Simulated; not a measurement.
# SMgB4Au2, a composed functional: a self-consistent calculation at fixed positions

Program: an electronic-structure code (development build), plane waves with its own PAW datasets. The cell is a stack of two films. It was generated, and needn't be a real material.

## Input

Lengths are in Å, energies in eV and positions fractional. Keys for the starting density, mixing and convergence are left out.

```yaml
crystal:
  lattice:
    - [3.301687, -0.00093, -0.007144]
    - [-0.000879, 3.124361, -0.00045]
    - [-0.019005, -0.001268, 8.78002]
  atoms:
    - { symbol: S, position: [0.076597, 0.6429, 0.279817] }
    - { symbol: Mg, position: [0.619261, 0.109908, 0.08739] }
    - { symbol: B, position: [0.207632, 0.807046, 0.611839] }
    - { symbol: B, position: [0.218375, 0.271252, 0.90821] }
    - { symbol: B, position: [0.255411, 0.305214, 0.534977] }
    - { symbol: B, position: [0.257287, 0.777791, 0.819834] }
    - { symbol: Au, position: [0.746296, 0.791298, 0.448534] }
    - { symbol: Au, position: [0.708759, 0.228722, 0.714026] }
kpoints:
  mp_grid: { grid: [5, 6, 2], shift: [0.0, 0.5, 0.0] }
magnetization:
  spin_polarized: false
scf:
  occupations: { method: fermi_dirac }
  lower_state_search: "off"
hamiltonian:
  pseudopotentials: { kind: paw }
  xc: { exchange: r2scan, correlation: pbe }
basis:
  ecutwfc: 500
```

## Result

- Free energy: -29773.2721 eV per cell, -3721.6590 eV per atom (its zero depends on the PAW datasets)
- Energy extrapolated to zero smearing: -29773.2438 eV per cell
- Valence electrons: 66
- k-points at the start of the run: 30
- Spin: not polarised

Electrons near each atom are the smooth valence density's integral over a sphere (radii in Å: S 1.32, Mg 1.40, B 1.15, Au 1.40). The spheres may overlap, only waves up to 11 Å⁻¹ are summed, and the values aren't ionic charges.

| Atom | Electrons |
|---|---|
| S 1 | 6.35 |
| Mg 2 | 9.00 |
| B 3 | 3.68 |
| B 4 | 3.11 |
| B 5 | 3.33 |
| B 6 | 3.19 |
| Au 7 | 18.88 |
| Au 8 | 18.39 |

Long-wave Fourier components of the smooth valence density, as its integral over the cell times exp(-iG·r), in electrons:

| h k l | d, Å | Re | Im |
|---|---|---|---|
| 0 0 1 | 8.780 | -15.1 | 7.75 |
| 0 0 2 | 4.390 | 0.09 | -2.70 |
| 1 0 0 | 3.302 | -5.48 | 21.9 |
| 0 1 0 | 3.124 | 8.58 | -2.76 |
| 1 0 -1 | 3.095 | -1.13 | -6.67 |
| 1 0 1 | 3.086 | -6.81 | -11.3 |
| 0 1 -1 | 2.944 | -11.5 | -12.2 |
| 0 1 1 | 2.943 | 15.0 | -12.9 |
| 0 0 3 | 2.927 | -0.20 | -20.0 |
| 1 0 -2 | 2.644 | -4.43 | -4.64 |
| 1 0 2 | 2.633 | 1.14 | 7.04 |
| 0 1 -2 | 2.546 | 17.4 | 15.6 |
| 0 1 2 | 2.545 | -9.81 | 7.27 |
| 1 -1 0 | 2.270 | -7.64 | 0.91 |

This state isn't known to be the ground state.
